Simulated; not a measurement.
# MgPbLi2, PBEsol: a self-consistent calculation at fixed positions

Program: an electronic-structure code (development build), plane waves with its own PAW datasets. The cell matches entry 1522014 of the Crystallography Open Database, at 1.043 times its volume per atom.

## Input

Lengths are in Å, energies in eV and positions fractional. Keys for the starting density, mixing and convergence are left out.

```yaml
crystal:
  lattice:
    - [0.0, 3.438476, 3.438476]
    - [3.438476, 0.0, 3.438476]
    - [3.438476, 3.438476, 0.0]
  atoms:
    - { symbol: Mg, position: [0.0, 0.0, 0.0] }
    - { symbol: Pb, position: [0.5, 0.5, 0.5] }
    - { symbol: Li, position: [0.25, 0.25, 0.25] }
    - { symbol: Li, position: [0.75, 0.75, 0.75] }
kpoints:
  mp_grid: { grid: [5, 5, 5], shift: [0.0, 0.0, 0.0] }
magnetization:
  spin_polarized: false
scf:
  occupations: { method: fermi_dirac }
  lower_state_search: "off"
hamiltonian:
  pseudopotentials: { kind: paw }
  xc: pbesol
basis:
  ecutwfc: 420
```

## Result

- Free energy: -14074.0857 eV per cell, -3518.5214 eV per atom (its zero depends on the PAW datasets)
- Energy extrapolated to zero smearing: -14074.0636 eV per cell
- Valence electrons: 30
- k-points at the start of the run: 10
- Spin: not polarised

Electrons near each atom are the smooth valence density's integral over a sphere (radii in Å: Mg 1.40, Pb 1.40, Li 1.40). The spheres may overlap, only waves up to 11 Å⁻¹ are summed, and the values aren't ionic charges.

| Atom | Electrons |
|---|---|
| Mg 1 | 8.79 |
| Pb 2 | 12.11 |
| Li 3 | 2.67 |
| Li 4 | 2.67 |

Long-wave Fourier components of the smooth valence density, as its integral over the cell times exp(-iG·r), in electrons:

| h k l | d, Å | Re | Im |
|---|---|---|---|
| 0 0 1 | 3.970 | -1.71 | 0.00 |
| 0 1 0 | 3.970 | -1.71 | 0.00 |
| 1 0 0 | 3.970 | -1.71 | 0.00 |
| 1 1 1 | 3.970 | -1.71 | 0.00 |
| 0 1 1 | 3.438 | 12.0 | 0.00 |
| 1 0 1 | 3.438 | 12.0 | 0.00 |
| 1 1 0 | 3.438 | 12.0 | 0.00 |
| 0 1 -1 | 2.431 | 15.4 | 0.00 |
| 1 0 -1 | 2.431 | 15.4 | 0.00 |
| 1 1 2 | 2.431 | 15.4 | 0.00 |
| 1 2 1 | 2.431 | 15.4 | 0.00 |
| 1 -1 0 | 2.431 | 15.4 | 0.00 |
| 2 1 1 | 2.431 | 15.4 | 0.00 |
| 0 1 2 | 2.074 | 1.42 | 0.00 |

This state isn't known to be the ground state.
